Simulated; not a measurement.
# AuGd2Si4In6, a composed functional: a self-consistent calculation at fixed positions

Program: an electronic-structure code (development build), plane waves with its own PAW datasets. The cell is disordered. It was generated, and needn't be a real material.

## Input

Lengths are in Å, energies in eV and positions fractional. Keys for the starting density, mixing and convergence are left out.

```yaml
crystal:
  lattice:
    - [7.233497, 2.186758, -0.011923]
    - [-1.344384, 8.423124, 0.926288]
    - [-0.034976, -0.984583, 5.259756]
  atoms:
    - { symbol: Au, position: [0.868379, 0.127657, 0.151642] }
    - { symbol: Gd, position: [0.739279, 0.858545, 0.749546] }
    - { symbol: Gd, position: [0.385087, 0.603833, 0.693596] }
    - { symbol: Si, position: [0.267336, 0.468811, 0.173557] }
    - { symbol: Si, position: [0.183855, 0.212147, 0.315631] }
    - { symbol: Si, position: [0.756661, 0.419442, 0.964379] }
    - { symbol: Si, position: [0.010044, 0.577016, 0.884592] }
    - { symbol: In, position: [0.093511, 0.822585, 0.24298] }
    - { symbol: In, position: [0.540649, 0.125652, 0.387741] }
    - { symbol: In, position: [0.088062, 0.252618, 0.808447] }
    - { symbol: In, position: [0.492712, 0.797255, 0.22258] }
    - { symbol: In, position: [0.479029, 0.242754, 0.894631] }
    - { symbol: In, position: [0.82254, 0.436012, 0.470775] }
kpoints:
  mp_grid: { grid: [3, 2, 4], shift: [0.5, 0.5, 0.0] }
magnetization:
  spin_polarized: false
scf:
  occupations: { method: fermi_dirac }
  lower_state_search: standard
hamiltonian:
  pseudopotentials: { kind: paw }
  xc: { exchange: r2scan, correlation: pbesol }
basis:
  ecutwfc: 500
```

## Result

- Free energy: -68165.5908 eV per cell, -5243.5070 eV per atom (its zero depends on the PAW datasets)
- Energy extrapolated to zero smearing: -68165.4216 eV per cell
- Valence electrons: 149
- k-points at the start of the run: 12
- Spin: not polarised

Electrons near each atom are the smooth valence density's integral over a sphere (radii in Å: Au 1.40, Gd 1.40, Si 1.40, In 1.40). The spheres may overlap, only waves up to 11 Å⁻¹ are summed, and the values aren't ionic charges.

| Atom | Electrons |
|---|---|
| Au 1 | 17.87 |
| Gd 2 | 15.77 |
| Gd 3 | 15.80 |
| Si 4 | 3.23 |
| Si 5 | 3.17 |
| Si 6 | 3.23 |
| Si 7 | 3.30 |
| In 8 | 11.35 |
| In 9 | 11.52 |
| In 10 | 11.51 |
| In 11 | 11.46 |
| In 12 | 11.53 |
| In 13 | 11.43 |

Long-wave Fourier components of the smooth valence density, as its integral over the cell times exp(-iG·r), in electrons:

| h k l | d, Å | Re | Im |
|---|---|---|---|
| 0 1 0 | 8.484 | 7.62 | -8.87 |
| 1 0 0 | 7.479 | -6.83 | 13.8 |
| 1 1 0 | 6.011 | 8.38 | 5.22 |
| 0 0 1 | 5.330 | 5.03 | -0.80 |
| 1 -1 0 | 5.280 | -3.66 | 25.7 |
| 0 1 -1 | 4.654 | 11.6 | 11.7 |
| 1 0 -1 | 4.451 | 5.13 | 6.82 |
| 0 1 1 | 4.385 | 7.95 | -29.1 |
| 0 2 0 | 4.242 | -23.7 | -5.09 |
| 1 0 1 | 4.238 | 10.3 | -11.3 |
| 1 1 -1 | 4.175 | 11.8 | 24.8 |
| 1 2 0 | 3.915 | -6.37 | 21.3 |
| 1 1 1 | 3.824 | -1.56 | -11.2 |
| 1 -1 1 | 3.759 | -1.62 | 32.1 |

This state isn't known to be the ground state.
